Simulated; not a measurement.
# Tb2Ga4P4, r2SCAN: a self-consistent calculation at fixed positions

Program: an electronic-structure code (development build), plane waves with its own PAW datasets. The cell is a known structure type with other elements put in, at an estimated volume. It was generated, and needn't be a real material.

## Input

Lengths are in Å, energies in eV and positions fractional. Keys for the starting density, mixing and convergence are left out.

```yaml
crystal:
  lattice:
    - [1.942936, 3.365263, 0.0]
    - [-1.942936, 3.365263, 0.0]
    - [0.0, 0.0, 16.904421]
  atoms:
    - { symbol: Tb, position: [0.0, 0.0, 0.5] }
    - { symbol: Tb, position: [0.0, 0.0, 0.0] }
    - { symbol: Ga, position: [0.6667, 0.6666, 0.32753] }
    - { symbol: Ga, position: [0.3334, 0.3333, 0.82753] }
    - { symbol: Ga, position: [0.6667, 0.6666, 0.17247] }
    - { symbol: Ga, position: [0.3333, 0.3333, 0.67247] }
    - { symbol: P, position: [0.3333, 0.3334, 0.39116] }
    - { symbol: P, position: [0.6666, 0.6667, 0.89116] }
    - { symbol: P, position: [0.3333, 0.3334, 0.10884] }
    - { symbol: P, position: [0.6667, 0.6667, 0.60884] }
kpoints:
  mp_grid: { grid: [5, 5, 1], shift: [0.0, 0.0, 0.0] }
magnetization:
  spin_polarized: false
scf:
  occupations: { method: fermi_dirac }
hamiltonian:
  pseudopotentials: { kind: paw }
  xc: r2scan
basis:
  ecutwfc: 500
```

## Result

- Free energy: -38108.0942 eV per cell, -3810.8094 eV per atom (its zero depends on the PAW datasets)
- Energy extrapolated to zero smearing: -38107.8593 eV per cell
- Valence electrons: 110
- k-points at the start of the run: 9
- Spin: not polarised

Electrons near each atom are the smooth valence density's integral over a sphere (radii in Å: Tb 1.40, Ga 1.40, P 1.39). The spheres may overlap, only waves up to 11 Å⁻¹ are summed, and the values aren't ionic charges.

| Atom | Electrons |
|---|---|
| Tb 1 | 16.88 |
| Tb 2 | 16.88 |
| Ga 3 | 12.00 |
| Ga 4 | 12.00 |
| Ga 5 | 12.00 |
| Ga 6 | 12.00 |
| P 7 | 4.65 |
| P 8 | 4.65 |
| P 9 | 4.65 |
| P 10 | 4.65 |

Long-wave Fourier components of the smooth valence density, as its integral over the cell times exp(-iG·r), in electrons:

| h k l | d, Å | Re | Im |
|---|---|---|---|
| 0 0 2 | 8.452 | 11.1 | 0.00 |
| 0 0 4 | 4.226 | 2.08 | 0.00 |
| 0 1 0 | 3.365 | 1.27 | 0.00 |
| 1 0 0 | 3.365 | 1.27 | 0.00 |
| 1 1 0 | 3.365 | 1.27 | 0.00 |
| 0 1 1 | 3.300 | 24.4 | 0.01 |
| 0 1 -1 | 3.300 | -24.4 | -0.01 |
| 1 0 1 | 3.300 | 24.3 | 0.00 |
| 1 0 -1 | 3.300 | -24.4 | 0.01 |
| 1 1 1 | 3.300 | -24.3 | 0.00 |
| 1 1 -1 | 3.300 | 24.4 | 0.01 |
| 0 1 2 | 3.127 | 33.6 | 0.00 |
| 0 1 -2 | 3.127 | 33.6 | 0.00 |
| 1 0 2 | 3.127 | 33.6 | -0.01 |

This state isn't known to be the ground state.
